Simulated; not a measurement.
# S16Na6Ag2Sb2, r2SCAN: a self-consistent calculation at fixed positions

Program: an electronic-structure code (development build), plane waves with its own PAW datasets. The cell is a stack of two films. It was generated, and needn't be a real material.

## Input

Lengths are in Å, energies in eV and positions fractional. Keys for the starting density, mixing and convergence are left out.

```yaml
crystal:
  lattice:
    - [3.884749, -0.014672, -0.011118]
    - [0.029637, -7.842836, 0.017949]
    - [-0.050522, -0.040382, 17.553805]
  atoms:
    - { symbol: S, position: [0.777855, 0.389134, 0.153663] }
    - { symbol: S, position: [0.764098, 0.390049, 0.366691] }
    - { symbol: S, position: [0.802594, 0.381935, 0.582147] }
    - { symbol: S, position: [0.263567, 0.387318, 0.051916] }
    - { symbol: S, position: [0.274572, 0.375368, 0.266398] }
    - { symbol: S, position: [0.252319, 0.381191, 0.477647] }
    - { symbol: S, position: [0.296999, 0.008923, 0.148755] }
    - { symbol: S, position: [0.245054, 0.017293, 0.368559] }
    - { symbol: S, position: [0.254542, 0.010301, 0.58929] }
    - { symbol: S, position: [0.759087, 0.752819, 0.053359] }
    - { symbol: S, position: [0.758795, 0.759476, 0.264118] }
    - { symbol: S, position: [0.726894, 0.759717, 0.473443] }
    - { symbol: Na, position: [0.292303, 0.677894, 0.153026] }
    - { symbol: Na, position: [0.226227, 0.669074, 0.365559] }
    - { symbol: Na, position: [0.251971, 0.679418, 0.578637] }
    - { symbol: Na, position: [0.728369, 0.117052, 0.046366] }
    - { symbol: Na, position: [0.738011, 0.133774, 0.263829] }
    - { symbol: Na, position: [0.796996, 0.127855, 0.476143] }
    - { symbol: S, position: [0.540412, 0.386882, 0.731891] }
    - { symbol: S, position: [0.022886, 0.635595, 0.888975] }
    - { symbol: S, position: [0.531253, 0.881109, 0.731054] }
    - { symbol: S, position: [0.011812, 0.13478, 0.896482] }
    - { symbol: Ag, position: [0.99024, 0.630648, 0.733687] }
    - { symbol: Ag, position: [0.541675, 0.862154, 0.907749] }
    - { symbol: Sb, position: [0.026201, 0.138868, 0.734117] }
    - { symbol: Sb, position: [0.513192, 0.383546, 0.892475] }
kpoints:
  mp_grid: { grid: [5, 3, 1], shift: [0.0, 0.5, 0.5] }
magnetization:
  spin_polarized: false
scf:
  occupations: { method: fermi_dirac }
  lower_state_search: "off"
hamiltonian:
  pseudopotentials: { kind: paw }
  xc: r2scan
basis:
  ecutwfc: 500
```

## Result

- Free energy: -51630.1201 eV per cell, -1985.7738 eV per atom (its zero depends on the PAW datasets)
- Energy extrapolated to zero smearing: -51629.7637 eV per cell
- Valence electrons: 218
- k-points at the start of the run: 8
- Spin: not polarised

Electrons near each atom are the smooth valence density's integral over a sphere (radii in Å: S 1.32, Na 1.40, Ag 1.40, Sb 1.40). The spheres may overlap, only waves up to 11 Å⁻¹ are summed, and the values aren't ionic charges.

| Atom | Electrons |
|---|---|
| S 1 | 4.98 |
| S 2 | 5.05 |
| S 3 | 5.03 |
| S 4 | 5.04 |
| S 5 | 5.04 |
| S 6 | 5.00 |
| S 7 | 5.00 |
| S 8 | 4.98 |
| S 9 | 5.02 |
| S 10 | 4.98 |
| S 11 | 4.99 |
| S 12 | 5.02 |
| Na 13 | 8.44 |
| Na 14 | 8.42 |
| Na 15 | 8.36 |
| Na 16 | 8.37 |
| Na 17 | 8.43 |
| Na 18 | 8.41 |
| S 19 | 5.25 |
| S 20 | 5.22 |
| S 21 | 5.14 |
| S 22 | 5.23 |
| Ag 23 | 17.93 |
| Ag 24 | 17.87 |
| Sb 25 | 12.78 |
| Sb 26 | 12.82 |

Long-wave Fourier components of the smooth valence density, as its integral over the cell times exp(-iG·r), in electrons:

| h k l | d, Å | Re | Im |
|---|---|---|---|
| 0 0 1 | 17.553 | 9.09 | 19.7 |
| 0 0 2 | 8.777 | -12.5 | 13.9 |
| 0 1 0 | 7.843 | -2.67 | 5.60 |
| 0 1 1 | 7.173 | -1.91 | -1.70 |
| 0 1 -1 | 7.148 | 11.3 | 4.94 |
| 0 1 2 | 5.862 | 8.34 | 0.14 |
| 0 0 3 | 5.851 | -4.11 | -3.14 |
| 0 1 -2 | 5.835 | 7.87 | -4.55 |
| 0 1 3 | 4.700 | -0.33 | 5.27 |
| 0 1 -3 | 4.679 | 5.06 | -4.32 |
| 0 0 4 | 4.388 | 1.30 | 14.9 |
| 0 2 0 | 3.921 | -15.3 | -18.8 |
| 1 0 0 | 3.885 | 0.26 | 4.50 |
| 0 1 4 | 3.837 | 1.19 | -13.5 |

This state isn't known to be the ground state.
